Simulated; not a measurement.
# Si4Sr2Ni2, PBE0: a self-consistent calculation at fixed positions

Program: an electronic-structure code (development build), plane waves with its own PAW datasets. The cell is a known structure type with other elements put in, then strained and with its atoms displaced. It was generated, and needn't be a real material.

## Input

Lengths are in Å, energies in eV and positions fractional. Keys for the starting density, mixing and convergence are left out.

```yaml
crystal:
  lattice:
    - [4.203242, 0.018873, 0.019647]
    - [2.061253, -9.146691, 0.06345]
    - [-0.019432, 0.024797, -4.186543]
  atoms:
    - { symbol: Si, position: [0.027741, 0.912785, 0.780917] }
    - { symbol: Si, position: [0.959129, 0.076212, 0.263374] }
    - { symbol: Sr, position: [0.396911, 0.224122, 0.734757] }
    - { symbol: Sr, position: [0.60686, 0.782627, 0.261588] }
    - { symbol: Si, position: [0.763972, 0.494024, 0.746374] }
    - { symbol: Si, position: [0.220154, 0.508287, 0.258004] }
    - { symbol: Ni, position: [0.176386, 0.664488, 0.759864] }
    - { symbol: Ni, position: [0.820118, 0.340713, 0.207906] }
kpoints:
  mp_grid: { grid: [3, 1, 3], shift: [0, 0, 0] }
magnetization:
  spin_polarized: false
scf:
  occupations: { method: methfessel_paxton, width: 0.0289 }
hamiltonian:
  pseudopotentials: { kind: paw }
  xc: pbe0
basis:
  ecutwfc: 420
```

## Result

The hybrid ran on the mesh above. Its free energy and density were then corrected to a 5×2×4 mesh, by adding the change that a PBE run showed between the two meshes.

- Free energy: -21317.1606 eV per cell, -2664.6451 eV per atom (its zero depends on the PAW datasets)
- Valence electrons: 72
- k-points at the start of the run: 5
- Spin: not polarised

Electrons near each atom are the smooth valence density's integral over a sphere (radii in Å: Si 1.40, Sr 1.40, Ni 1.38). The spheres may overlap, only waves up to 11 Å⁻¹ are summed, and the values aren't ionic charges.

| Atom | Electrons |
|---|---|
| Si 1 | 3.28 |
| Si 2 | 3.22 |
| Sr 3 | 8.08 |
| Sr 4 | 8.11 |
| Si 5 | 3.17 |
| Si 6 | 3.16 |
| Ni 7 | 17.79 |
| Ni 8 | 17.74 |

Long-wave Fourier components of the smooth valence density, as its integral over the cell times exp(-iG·r), in electrons:

| h k l | d, Å | Re | Im |
|---|---|---|---|
| 0 1 0 | 9.155 | -15.9 | 0.49 |
| 0 2 0 | 4.578 | -20.0 | 1.12 |
| 0 0 1 | 4.186 | 4.06 | 0.45 |
| 1 0 0 | 4.104 | 8.06 | 0.46 |
| 1 1 0 | 4.088 | 10.7 | 0.49 |
| 0 1 -1 | 3.824 | 12.8 | -1.94 |
| 0 1 1 | 3.790 | -17.8 | -2.33 |
| 1 -1 0 | 3.476 | -22.4 | -0.77 |
| 1 2 0 | 3.447 | -21.4 | 0.58 |
| 0 2 -1 | 3.108 | -26.9 | 4.19 |
| 0 2 1 | 3.071 | 24.3 | 1.55 |
| 0 3 0 | 3.052 | 20.6 | -1.04 |
| 1 1 -1 | 2.942 | 30.0 | -2.93 |
| 1 0 -1 | 2.940 | -25.3 | 2.18 |

This state isn't known to be the ground state.
